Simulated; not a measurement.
# Th4Te4, PBE: a self-consistent calculation at fixed positions

Program: an electronic-structure code (development build), plane waves with its own PAW datasets. The cell is strained, with displaced atoms. It was generated, and needn't be a real material.

## Input

Lengths are in Å, energies in eV and positions fractional. Keys for the starting density, mixing and convergence are left out.

```yaml
crystal:
  lattice:
    - [7.621261, 3.893635, -0.033025]
    - [0.068015, 7.65124, 0.021919]
    - [-0.021992, 0.010959, 3.863589]
  atoms:
    - { symbol: Th, position: [0.007791, 0.998901, 0.013504] }
    - { symbol: Th, position: [0.995072, 0.506403, 0.02127] }
    - { symbol: Th, position: [0.498667, 0.244253, 0.991812] }
    - { symbol: Th, position: [0.489999, 0.754894, 0.013284] }
    - { symbol: Te, position: [0.250812, 0.116928, 0.487742] }
    - { symbol: Te, position: [0.250327, 0.617795, 0.509355] }
    - { symbol: Te, position: [0.754883, 0.376165, 0.498178] }
    - { symbol: Te, position: [0.74914, 0.896419, 0.493384] }
kpoints:
  mp_grid: { grid: [3, 3, 5], shift: [0.0, 0.0, 0.0] }
magnetization:
  spin_polarized: false
scf:
  occupations: { method: fermi_dirac }
  lower_state_search: "off"
hamiltonian:
  pseudopotentials: { kind: paw }
  xc: pbe
basis:
  ecutwfc: 420
```

## Result

- Free energy: -80863.0760 eV per cell, -10107.8845 eV per atom (its zero depends on the PAW datasets)
- Energy extrapolated to zero smearing: -80863.0010 eV per cell
- Valence electrons: 112
- k-points at the start of the run: 23
- Spin: not polarised

Electrons near each atom are the smooth valence density's integral over a sphere (radii in Å: Th 1.40, Te 1.40). The spheres may overlap, only waves up to 11 Å⁻¹ are summed, and the values aren't ionic charges.

| Atom | Electrons |
|---|---|
| Th 1 | 8.60 |
| Th 2 | 8.57 |
| Th 3 | 8.59 |
| Th 4 | 8.58 |
| Te 5 | 14.28 |
| Te 6 | 14.26 |
| Te 7 | 14.24 |
| Te 8 | 14.26 |

Long-wave Fourier components of the smooth valence density, as its integral over the cell times exp(-iG·r), in electrons:

| h k l | d, Å | Re | Im |
|---|---|---|---|
| 1 0 0 | 7.586 | 0.27 | -0.88 |
| 1 1 0 | 6.881 | 0.90 | 0.50 |
| 0 1 0 | 6.782 | 1.89 | -0.86 |
| 2 1 0 | 4.254 | -0.70 | -0.26 |
| 1 -1 0 | 4.184 | -2.33 | 0.37 |
| 0 0 1 | 3.863 | -22.2 | -2.31 |
| 1 2 0 | 3.825 | -21.7 | 1.37 |
| 2 0 0 | 3.793 | -22.2 | 1.36 |
| 1 0 -1 | 3.459 | -0.57 | 0.42 |
| 2 2 0 | 3.440 | -5.38 | -0.99 |
| 1 0 1 | 3.427 | 0.11 | -1.41 |
| 0 2 0 | 3.391 | 4.97 | -0.63 |
| 0 1 1 | 3.372 | -0.61 | 0.07 |
| 1 1 1 | 3.369 | -2.22 | 0.60 |

This state isn't known to be the ground state.
